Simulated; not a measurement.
# Sc, PBE: a self-consistent calculation at fixed positions

Program: an electronic-structure code (development build), plane waves with its own PAW datasets. The system is an isolated atom, molecule or cluster in a periodic box.

## Input

Lengths are in Å, energies in eV and positions fractional. Keys for the starting density, mixing and convergence are left out.

```yaml
crystal:
  lattice:
    - [6.576455, 0.0, 0.0]
    - [0.0, 6.594462, 0.0]
    - [0.0, 0.0, 8.142347]
  atoms:
    - { symbol: Sc, position: [0.993326, 0.298616, 0.874123] }
kpoints:
  mp_grid: { grid: [1, 1, 1], shift: [0.0, 0.0, 0.0] }
magnetization:
  spin_polarized: false
scf:
  occupations: { method: fermi_dirac }
  lower_state_search: "off"
hamiltonian:
  pseudopotentials: { kind: paw }
  xc: pbe
basis:
  ecutwfc: 420
```

## Result

- Free energy: -2132.1070 eV per cell, -2132.1070 eV per atom (its zero depends on the PAW datasets)
- Energy extrapolated to zero smearing: -2131.9495 eV per cell
- Valence electrons: 11
- k-points at the start of the run: 1
- Spin: not polarised

Electrons near each atom are the smooth valence density's integral over a sphere (radii in Å: Sc 1.40). The spheres may overlap, only waves up to 11 Å⁻¹ are summed, and the values aren't ionic charges.

| Atom | Electrons |
|---|---|
| Sc 1 | 9.15 |

Long-wave Fourier components of the smooth valence density, as its integral over the cell times exp(-iG·r), in electrons:

| h k l | d, Å | Re | Im |
|---|---|---|---|
| 0 0 1 | 8.142 | 6.90 | 6.97 |
| 0 1 0 | 6.595 | -2.77 | -8.78 |
| 1 0 0 | 6.577 | 9.19 | 0.39 |
| 0 1 1 | 5.125 | 3.96 | -7.50 |
| 0 1 -1 | 5.125 | -7.54 | -3.87 |
| 1 0 1 | 5.116 | 5.70 | 6.26 |
| 1 0 -1 | 5.116 | 6.20 | -5.77 |
| 1 1 0 | 4.657 | -2.11 | -7.81 |
| 1 -1 0 | 4.657 | -2.75 | 7.61 |
| 0 0 2 | 4.071 | -0.09 | 7.71 |
| 1 1 1 | 4.042 | 3.81 | -6.54 |
| 1 1 -1 | 4.042 | -6.58 | -3.73 |
| 1 -1 1 | 4.042 | -6.87 | 3.17 |
| 1 -1 -1 | 4.042 | 3.25 | 6.83 |

This state isn't known to be the ground state.
